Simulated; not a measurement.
# KCrF6Cs2, r2SCAN: a self-consistent calculation at fixed positions

Program: an electronic-structure code (development build), plane waves with its own PAW datasets. The cell is strained, with displaced atoms. It was generated, and needn't be a real material.

## Input

Lengths are in Å, energies in eV and positions fractional. Keys for the starting density, mixing and convergence are left out.

```yaml
crystal:
  lattice:
    - [0.007638, 4.482255, 4.558874]
    - [4.524495, -0.001146, 4.567657]
    - [4.48868, 4.455225, 0.034668]
  atoms:
    - { symbol: K, position: [0.509551, 0.489677, 0.504155] }
    - { symbol: Cr, position: [0.011764, 0.982508, 0.998831] }
    - { symbol: F, position: [0.788044, 0.219928, 0.214355] }
    - { symbol: F, position: [0.200289, 0.792555, 0.223698] }
    - { symbol: F, position: [0.220192, 0.783801, 0.787229] }
    - { symbol: F, position: [0.801486, 0.205853, 0.774034] }
    - { symbol: F, position: [0.206911, 0.219114, 0.792271] }
    - { symbol: F, position: [0.776486, 0.800027, 0.199699] }
    - { symbol: Cs, position: [0.267214, 0.231003, 0.25109] }
    - { symbol: Cs, position: [0.741467, 0.742927, 0.757498] }
kpoints:
  mp_grid: { grid: [4, 4, 4], shift: [0.5, 0.5, 0.5] }
magnetization:
  spin_polarized: false
scf:
  occupations: { method: fermi_dirac, width: 0.0289 }
  lower_state_search: "off"
hamiltonian:
  pseudopotentials: { kind: paw }
  xc: r2scan
basis:
  ecutwfc: 500
```

## Result

- Free energy: -21166.4332 eV per cell, -2116.6433 eV per atom (its zero depends on the PAW datasets)
- Energy extrapolated to zero smearing: -21166.3778 eV per cell
- Valence electrons: 83
- k-points at the start of the run: 32
- Spin: not polarised

Electrons near each atom are the smooth valence density's integral over a sphere (radii in Å: K 1.40, Cr 1.40, F 0.96, Cs 1.40). The spheres may overlap, only waves up to 11 Å⁻¹ are summed, and the values aren't ionic charges.

| Atom | Electrons |
|---|---|
| K 1 | 7.89 |
| Cr 2 | 14.28 |
| F 3 | 6.72 |
| F 4 | 6.76 |
| F 5 | 6.76 |
| F 6 | 6.74 |
| F 7 | 6.73 |
| F 8 | 6.75 |
| Cs 9 | 6.69 |
| Cs 10 | 6.69 |

Long-wave Fourier components of the smooth valence density, as its integral over the cell times exp(-iG·r), in electrons:

| h k l | d, Å | Re | Im |
|---|---|---|---|
| 0 1 0 | 5.220 | 14.5 | 0.56 |
| 1 1 1 | 5.218 | 12.8 | 0.56 |
| 1 0 0 | 5.207 | 13.4 | -0.30 |
| 0 0 1 | 5.165 | 13.7 | 0.35 |
| 1 1 0 | 4.546 | 21.5 | -0.55 |
| 0 1 1 | 4.503 | 21.1 | 0.88 |
| 1 0 1 | 4.469 | 21.4 | -0.16 |
| 1 2 1 | 3.215 | 12.2 | 3.59 |
| 2 1 1 | 3.196 | 12.6 | -2.25 |
| 1 0 -1 | 3.184 | 12.4 | -1.15 |
| 1 -1 0 | 3.182 | 12.7 | -1.59 |
| 0 1 -1 | 3.178 | 12.7 | 2.96 |
| 1 1 2 | 3.162 | 11.8 | 1.06 |
| 2 2 1 | 2.744 | 1.98 | 0.53 |

This state isn't known to be the ground state.
